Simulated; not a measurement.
# F8Li4Cs4, r2SCAN: a self-consistent calculation at fixed positions

Program: an electronic-structure code (development build), plane waves with its own PAW datasets. The cell is strained, with displaced atoms. It was generated, and needn't be a real material.

## Input

Lengths are in Å, energies in eV and positions fractional. Keys for the starting density, mixing and convergence are left out.

```yaml
crystal:
  lattice:
    - [5.732342, -0.045541, 0.102318]
    - [2.910272, -5.929566, -0.044938]
    - [-0.028949, -0.135926, -7.825986]
  atoms:
    - { symbol: F, position: [0.661667, 0.672025, 0.753521] }
    - { symbol: F, position: [0.340427, 0.326482, 0.246104] }
    - { symbol: Li, position: [0.462257, 0.576192, 0.638683] }
    - { symbol: Li, position: [0.954123, 0.594103, 0.858995] }
    - { symbol: Li, position: [0.547119, 0.419189, 0.363482] }
    - { symbol: Li, position: [0.035066, 0.422507, 0.135412] }
    - { symbol: Cs, position: [0.661782, 0.176808, 0.925163] }
    - { symbol: Cs, position: [0.151862, 0.176935, 0.575481] }
    - { symbol: Cs, position: [0.33904, 0.816508, 0.072748] }
    - { symbol: Cs, position: [0.862057, 0.807807, 0.425848] }
    - { symbol: F, position: [0.145208, 0.701187, 0.750336] }
    - { symbol: F, position: [0.847381, 0.304451, 0.251642] }
    - { symbol: F, position: [0.58786, 0.294821, 0.581041] }
    - { symbol: F, position: [0.100398, 0.289775, 0.925732] }
    - { symbol: F, position: [0.396065, 0.712113, 0.422807] }
    - { symbol: F, position: [0.883622, 0.713438, 0.07843] }
kpoints:
  mp_grid: { grid: [4, 3, 3], shift: [0.5, 0.5, 0.0] }
magnetization:
  spin_polarized: false
scf:
  occupations: { method: fermi_dirac }
  lower_state_search: "off"
hamiltonian:
  pseudopotentials: { kind: paw }
  xc: r2scan
basis:
  ecutwfc: 500
```

## Result

- Free energy: -30066.8198 eV per cell, -1879.1762 eV per atom (its zero depends on the PAW datasets)
- Energy extrapolated to zero smearing: -30066.8198 eV per cell
- Valence electrons: 104
- k-points at the start of the run: 18
- Spin: not polarised

Electrons near each atom are the smooth valence density's integral over a sphere (radii in Å: F 0.96, Li 1.40, Cs 1.40). The spheres may overlap, only waves up to 11 Å⁻¹ are summed, and the values aren't ionic charges.

| Atom | Electrons |
|---|---|
| F 1 | 6.76 |
| F 2 | 6.75 |
| Li 3 | 4.80 |
| Li 4 | 4.91 |
| Li 5 | 4.70 |
| Li 6 | 4.83 |
| Cs 7 | 6.71 |
| Cs 8 | 6.71 |
| Cs 9 | 6.72 |
| Cs 10 | 6.71 |
| F 11 | 6.75 |
| F 12 | 6.75 |
| F 13 | 6.77 |
| F 14 | 6.76 |
| F 15 | 6.77 |
| F 16 | 6.77 |

Long-wave Fourier components of the smooth valence density, as its integral over the cell times exp(-iG·r), in electrons:

| h k l | d, Å | Re | Im |
|---|---|---|---|
| 0 0 1 | 7.821 | 0.43 | 0.20 |
| 0 1 0 | 5.904 | -15.1 | 0.66 |
| 1 1 0 | 5.189 | 1.33 | 0.03 |
| 1 0 0 | 5.124 | 1.19 | 0.18 |
| 0 1 1 | 4.791 | -6.04 | 0.27 |
| 0 1 -1 | 4.637 | 7.00 | -0.41 |
| 1 0 -1 | 4.355 | 13.5 | 1.12 |
| 1 1 -1 | 4.333 | -14.3 | -0.51 |
| 1 1 1 | 4.314 | -13.8 | -0.29 |
| 1 0 1 | 4.220 | 12.7 | 0.95 |
| 0 0 2 | 3.910 | -1.58 | -0.21 |
| 0 1 2 | 3.312 | 9.84 | 0.28 |
| 1 2 0 | 3.269 | 0.58 | -0.21 |
| 1 -1 0 | 3.221 | 1.52 | -1.37 |

This state isn't known to be the ground state.
